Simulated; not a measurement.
# Th4S8, a composed functional: a self-consistent calculation at fixed positions

Program: an electronic-structure code (development build), plane waves with its own PAW datasets. The cell is disordered. It was generated, and needn't be a real material.

## Input

Lengths are in Å, energies in eV and positions fractional. Keys for the starting density, mixing and convergence are left out.

```yaml
crystal:
  lattice:
    - [6.948726, 0.666458, -0.573972]
    - [-0.43148, 5.516492, -0.151144]
    - [0.43077, -0.576163, 7.219607]
  atoms:
    - { symbol: Th, position: [0.956861, 0.904504, 0.317436] }
    - { symbol: Th, position: [0.511507, 0.159709, 0.163071] }
    - { symbol: Th, position: [0.019776, 0.635738, 0.74568] }
    - { symbol: Th, position: [0.643755, 0.199759, 0.663082] }
    - { symbol: S, position: [0.242777, 0.178539, 0.785852] }
    - { symbol: S, position: [0.415488, 0.802341, 0.837634] }
    - { symbol: S, position: [0.349585, 0.868497, 0.478727] }
    - { symbol: S, position: [0.76065, 0.541413, 0.046526] }
    - { symbol: S, position: [0.251932, 0.288726, 0.481891] }
    - { symbol: S, position: [0.043232, 0.245143, 0.042012] }
    - { symbol: S, position: [0.359414, 0.660731, 0.14412] }
    - { symbol: S, position: [0.612386, 0.606024, 0.412692] }
kpoints:
  mp_grid: { grid: [3, 3, 3], shift: [0.5, 0.0, 0.0] }
magnetization:
  spin_polarized: false
scf:
  occupations: { method: methfessel_paxton, width: 0.0989 }
  lower_state_search: "off"
hamiltonian:
  pseudopotentials: { kind: paw }
  xc: { exchange: r2scan, correlation: pbesol }
basis:
  ecutwfc: 500
```

## Result

- Free energy: -60315.7972 eV per cell, -5026.3164 eV per atom (its zero depends on the PAW datasets)
- Energy extrapolated to zero smearing: -60315.7983 eV per cell
- Valence electrons: 96
- k-points at the start of the run: 14
- Spin: not polarised

Electrons near each atom are the smooth valence density's integral over a sphere (radii in Å: Th 1.40, S 1.32). The spheres may overlap, only waves up to 11 Å⁻¹ are summed, and the values aren't ionic charges.

| Atom | Electrons |
|---|---|
| Th 1 | 8.46 |
| Th 2 | 8.47 |
| Th 3 | 8.43 |
| Th 4 | 8.47 |
| S 5 | 5.47 |
| S 6 | 5.39 |
| S 7 | 5.46 |
| S 8 | 5.40 |
| S 9 | 5.47 |
| S 10 | 5.32 |
| S 11 | 5.34 |
| S 12 | 5.38 |

Long-wave Fourier components of the smooth valence density, as its integral over the cell times exp(-iG·r), in electrons:

| h k l | d, Å | Re | Im |
|---|---|---|---|
| 0 0 1 | 7.208 | -1.92 | -0.69 |
| 1 0 0 | 7.000 | -6.05 | -4.55 |
| 0 1 0 | 5.500 | 3.20 | -1.44 |
| 1 0 -1 | 5.094 | -1.82 | -2.83 |
| 1 0 1 | 4.952 | 4.88 | 3.91 |
| 0 1 -1 | 4.626 | -7.20 | 1.79 |
| 1 1 0 | 4.360 | -2.19 | 0.60 |
| 1 -1 0 | 4.291 | -3.25 | -8.70 |
| 0 1 1 | 4.157 | -1.96 | -5.10 |
| 1 1 -1 | 3.917 | -2.26 | 0.68 |
| 1 -1 1 | 3.804 | -2.07 | -8.85 |
| 0 0 2 | 3.604 | -4.72 | -3.36 |
| 1 -1 -1 | 3.580 | -5.21 | 12.1 |
| 1 1 1 | 3.568 | -2.39 | -11.1 |

This state isn't known to be the ground state.
